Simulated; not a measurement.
# B2ErCo2, PBE: a self-consistent calculation at fixed positions

Program: an electronic-structure code (development build), plane waves with its own PAW datasets. The cell matches entry 1510992 of the Crystallography Open Database, at 1.003 times its volume per atom.

## Input

Lengths are in Å, energies in eV and positions fractional. Keys for the starting density, mixing and convergence are left out.

```yaml
crystal:
  lattice:
    - [0.0, 3.548603, 0.0]
    - [3.548603, 0.0, 0.0]
    - [1.774302, 1.774302, -4.585156]
  atoms:
    - { symbol: B, position: [0.375, 0.375, 0.25] }
    - { symbol: B, position: [0.625, 0.625, 0.75] }
    - { symbol: Er, position: [0.0, 0.0, 0.0] }
    - { symbol: Co, position: [0.75, 0.25, 0.5] }
    - { symbol: Co, position: [0.25, 0.75, 0.5] }
kpoints:
  mp_grid: { grid: [5, 5, 4], shift: [0.5, 0.5, 0.5] }
magnetization:
  spin_polarized: false
scf:
  occupations: { method: fermi_dirac }
  lower_state_search: "off"
hamiltonian:
  pseudopotentials: { kind: paw }
  xc: pbe
basis:
  ecutwfc: 420
```

## Result

- Free energy: -22652.3590 eV per cell, -4530.4718 eV per atom (its zero depends on the PAW datasets)
- Energy extrapolated to zero smearing: -22652.0627 eV per cell
- Valence electrons: 62
- k-points at the start of the run: 30
- Spin: not polarised

Electrons near each atom are the smooth valence density's integral over a sphere (radii in Å: B 1.15, Er 1.40, Co 1.39). The spheres may overlap, only waves up to 11 Å⁻¹ are summed, and the values aren't ionic charges.

| Atom | Electrons |
|---|---|
| B 1 | 2.86 |
| B 2 | 2.86 |
| Er 3 | 20.09 |
| Co 4 | 17.26 |
| Co 5 | 17.26 |

Long-wave Fourier components of the smooth valence density, as its integral over the cell times exp(-iG·r), in electrons:

| h k l | d, Å | Re | Im |
|---|---|---|---|
| 0 0 1 | 4.585 | -11.7 | 0.00 |
| 0 1 0 | 3.309 | 13.2 | 0.00 |
| 0 1 1 | 3.309 | 13.2 | 0.00 |
| 1 0 0 | 3.309 | 13.2 | 0.00 |
| 1 0 1 | 3.309 | 13.2 | 0.00 |
| 1 1 1 | 2.509 | -8.02 | 0.00 |
| 1 -1 0 | 2.509 | -8.02 | 0.00 |
| 0 1 2 | 2.316 | 13.0 | 0.00 |
| 0 1 -1 | 2.316 | 13.0 | 0.00 |
| 1 0 2 | 2.316 | 13.0 | 0.00 |
| 1 0 -1 | 2.316 | 13.0 | 0.00 |
| 0 0 2 | 2.293 | 31.4 | 0.00 |
| 1 1 0 | 2.201 | 31.9 | 0.00 |
| 1 -1 1 | 2.201 | 31.9 | 0.00 |

This state isn't known to be the ground state.
